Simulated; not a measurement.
# F6Cr2, BLYP with spin-orbit coupling: a self-consistent calculation at fixed positions

Program: an electronic-structure code (development build), plane waves with its own PAW datasets. The cell is a known structure type with other elements put in, at an estimated volume. It was generated, and needn't be a real material.

## Input

Lengths are in Å, energies in eV and positions fractional. Keys for the starting density, mixing and convergence are left out.

```yaml
crystal:
  lattice:
    - [5.344993, 0.0, 0.0]
    - [-2.672497, 1.542964, 4.473051]
    - [-2.672497, -4.628901, 0.0]
  atoms:
    - { symbol: F, position: [0.0603, 0.75, 0.25] }
    - { symbol: F, position: [0.9397, 0.75, 0.6897] }
    - { symbol: F, position: [0.5, 0.75, 0.8103] }
    - { symbol: F, position: [0.9397, 0.25, 0.75] }
    - { symbol: F, position: [0.0603, 0.25, 0.3103] }
    - { symbol: F, position: [0.5, 0.25, 0.1897] }
    - { symbol: Cr, position: [0.0, 0.0, 0.0], spin: 3, spin_axis: [-0.5, -0.86603, 0.0] }
    - { symbol: Cr, position: [0.0, 0.5, 0.5], spin: -3, spin_axis: [-0.5, -0.86603, 0.0] }
kpoints:
  mp_grid: { grid: [5, 4, 4], shift: [0.0, 0.0, 0.5] }
magnetization:
  noncollinear: true
  spin_orbit: true
scf:
  occupations: { method: fermi_dirac }
hamiltonian:
  pseudopotentials: { kind: paw_fr }
  xc: blyp
basis:
  ecutwfc: 420
```

## Result

- Free energy: -11640.0408 eV per cell, -1455.0051 eV per atom (its zero depends on the PAW datasets)
- Energy extrapolated to zero smearing: -11640.0406 eV per cell
- Valence electrons: 70
- k-points at the start of the run: 40
- Spin: spinor wavefunctions
- Total spin moment of the cell: about (0.0, 0.0, 0.0) μB

Electrons near each atom are the smooth valence density's integral over a sphere (radii in Å: F 0.96, Cr 1.40). The spheres may overlap, only waves up to 11 Å⁻¹ are summed, and the values aren't ionic charges. The spin moments are the program's own, under a smooth weight round each atom that overlaps its neighbours', so an atom can show some of a neighbour's spin and they needn't add up to the total.

| Atom | Electrons | Spin moment (x, y, z), μB |
|---|---|---|
| F 1 | 6.74 | 0.01, 0.00, 0.00 |
| F 2 | 6.74 | 0.00, 0.00, 0.00 |
| F 3 | 6.74 | 0.00, 0.00, 0.00 |
| F 4 | 6.74 | 0.01, 0.00, 0.00 |
| F 5 | 6.74 | 0.00, 0.00, 0.00 |
| F 6 | 6.74 | 0.00, 0.00, 0.00 |
| Cr 7 | 13.95 | -1.23, -2.18, 0.00 |
| Cr 8 | 13.95 | 1.26, 2.17, 0.00 |

Long-wave Fourier components of the smooth valence density, as its integral over the cell times exp(-iG·r), in electrons:

| h k l | d, Å | Re | Im |
|---|---|---|---|
| 1 -1 -1 | 3.810 | 31.1 | 0.00 |
| 1 0 0 | 3.810 | 31.1 | 0.00 |
| 0 1 -1 | 3.810 | 31.1 | 0.00 |
| 0 1 1 | 2.716 | 8.31 | 0.00 |
| 1 -2 0 | 2.716 | 8.31 | 0.00 |
| 1 1 -1 | 2.716 | 8.31 | 0.00 |
| 1 0 -2 | 2.672 | 5.44 | 0.00 |
| 1 -1 1 | 2.672 | 5.44 | 0.00 |
| 2 -1 -1 | 2.672 | 5.44 | 0.00 |
| 1 -1 -2 | 2.294 | 13.0 | 0.00 |
| 1 0 1 | 2.294 | -13.0 | 0.00 |
| 2 -2 -1 | 2.294 | -13.0 | 0.00 |
| 2 0 -1 | 2.294 | 13.0 | 0.00 |
| 1 1 -2 | 2.294 | -13.0 | 0.00 |

This state isn't known to be the ground state.
